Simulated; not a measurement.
# ZnBr2, r2SCAN: a self-consistent calculation at fixed positions

Program: an electronic-structure code (development build), plane waves with its own PAW datasets. The cell is strained, with displaced atoms. It was generated, and needn't be a real material.

## Input

Lengths are in Å, energies in eV and positions fractional. Keys for the starting density, mixing and convergence are left out.

```yaml
crystal:
  lattice:
    - [3.795144, -0.000386, 0.044675]
    - [-1.897906, 3.310854, 0.017267]
    - [0.071377, -2.134268, 6.348353]
  atoms:
    - { symbol: Zn, position: [0.957324, 0.970712, 0.02916] }
    - { symbol: Br, position: [0.232472, 0.486645, 0.777594] }
    - { symbol: Br, position: [0.760077, 0.467484, 0.239566] }
kpoints:
  mp_grid: { grid: [6, 6, 3], shift: [0.0, 0.5, 0.5] }
magnetization:
  spin_polarized: false
scf:
  occupations: { method: fermi_dirac }
  lower_state_search: "off"
hamiltonian:
  pseudopotentials: { kind: paw }
  xc: r2scan
basis:
  ecutwfc: 500
```

## Result

- Free energy: -8914.2105 eV per cell, -2971.4035 eV per atom (its zero depends on the PAW datasets)
- Energy extrapolated to zero smearing: -8914.2105 eV per cell
- Valence electrons: 26
- k-points at the start of the run: 54
- Spin: not polarised

Electrons near each atom are the smooth valence density's integral over a sphere (radii in Å: Zn 1.40, Br 1.40). The spheres may overlap, only waves up to 11 Å⁻¹ are summed, and the values aren't ionic charges.

| Atom | Electrons |
|---|---|
| Zn 1 | 11.03 |
| Br 2 | 6.10 |
| Br 3 | 6.15 |

Long-wave Fourier components of the smooth valence density, as its integral over the cell times exp(-iG·r), in electrons:

| h k l | d, Å | Re | Im |
|---|---|---|---|
| 0 0 1 | 6.372 | 12.0 | -1.97 |
| 1 0 0 | 3.261 | 8.97 | 2.31 |
| 0 1 -1 | 3.249 | 7.72 | 3.04 |
| 1 -1 0 | 3.241 | 7.69 | 0.85 |
| 0 0 2 | 3.186 | 1.98 | -2.44 |
| 0 1 0 | 3.151 | 2.24 | 0.68 |
| 1 -1 1 | 3.121 | 2.42 | 0.24 |
| 1 0 -1 | 3.082 | 1.78 | 3.28 |
| 1 0 1 | 2.751 | 12.7 | 0.53 |
| 1 -1 -1 | 2.701 | 12.0 | 1.82 |
| 0 1 -2 | 2.692 | 11.0 | 5.26 |
| 0 1 1 | 2.532 | 6.84 | -0.06 |
| 1 -1 2 | 2.505 | 6.86 | -2.00 |
| 1 0 -2 | 2.456 | 4.77 | 4.29 |

This state isn't known to be the ground state.
